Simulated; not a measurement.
# Sb2Cd2Br2S4, PBEsol: a self-consistent calculation at fixed positions

Program: an electronic-structure code (development build), plane waves with its own PAW datasets. The cell matches entry 4001492 of the Crystallography Open Database, at 1.022 times its volume per atom.

## Input

Lengths are in Å, energies in eV and positions fractional. Keys for the starting density, mixing and convergence are left out.

```yaml
crystal:
  lattice:
    - [0.0, 3.95964, 0.0]
    - [6.516131, -1.97982, 0.0]
    - [0.188514, 0.0, -9.729564]
  atoms:
    - { symbol: Sb, position: [0.28673, 0.57346, 0.31185] }
    - { symbol: Sb, position: [0.71327, 0.42654, 0.68815] }
    - { symbol: Cd, position: [0.0, 0.0, 0.0] }
    - { symbol: Cd, position: [0.0, 0.0, 0.5] }
    - { symbol: Br, position: [0.36487, 0.72974, 0.92411] }
    - { symbol: Br, position: [0.63513, 0.27026, 0.07589] }
    - { symbol: S, position: [0.35424, 0.70848, 0.54971] }
    - { symbol: S, position: [0.64576, 0.29152, 0.45029] }
    - { symbol: S, position: [0.91539, 0.83078, 0.25877] }
    - { symbol: S, position: [0.08461, 0.16922, 0.74123] }
kpoints:
  mp_grid: { grid: [5, 3, 2], shift: [0.0, 0.0, 0.5] }
magnetization:
  spin_polarized: false
scf:
  occupations: { method: fermi_dirac }
  lower_state_search: "off"
hamiltonian:
  pseudopotentials: { kind: paw }
  xc: pbesol
total_charge: 1
basis:
  ecutwfc: 420
```

## Result

- Free energy: -38208.5183 eV per cell, -3820.8518 eV per atom (its zero depends on the PAW datasets)
- Energy extrapolated to zero smearing: -38208.4229 eV per cell
- Valence electrons: 107
- k-points at the start of the run: 15
- Spin: not polarised

Electrons near each atom are the smooth valence density's integral over a sphere (radii in Å: Sb 1.40, Cd 1.40, Br 1.40, S 1.32). The spheres may overlap, only waves up to 11 Å⁻¹ are summed, and the values aren't ionic charges.

| Atom | Electrons |
|---|---|
| Sb 1 | 12.84 |
| Sb 2 | 12.84 |
| Cd 3 | 18.57 |
| Cd 4 | 18.61 |
| Br 5 | 5.97 |
| Br 6 | 5.97 |
| S 7 | 5.19 |
| S 8 | 5.19 |
| S 9 | 5.18 |
| S 10 | 5.18 |

Long-wave Fourier components of the smooth valence density, as its integral over the cell times exp(-iG·r), in electrons:

| h k l | d, Å | Re | Im |
|---|---|---|---|
| 0 0 1 | 9.730 | -10.3 | 0.00 |
| 0 1 0 | 6.515 | 13.7 | 0.00 |
| 0 1 1 | 5.463 | 19.6 | 0.00 |
| 0 1 -1 | 5.366 | -1.37 | 0.00 |
| 0 0 2 | 4.865 | 21.2 | 0.00 |
| 0 1 2 | 3.935 | 28.8 | 0.00 |
| 0 1 -2 | 3.862 | 48.2 | 0.00 |
| 1 0 0 | 3.789 | 22.3 | 0.00 |
| 1 -1 0 | 3.789 | 22.3 | 0.00 |
| 1 0 1 | 3.537 | -9.50 | 0.00 |
| 1 -1 -1 | 3.537 | -9.50 | 0.00 |
| 1 0 -1 | 3.524 | 11.2 | 0.00 |
| 1 -1 1 | 3.524 | 11.2 | 0.00 |
| 0 2 0 | 3.257 | 24.9 | 0.00 |

This state isn't known to be the ground state.
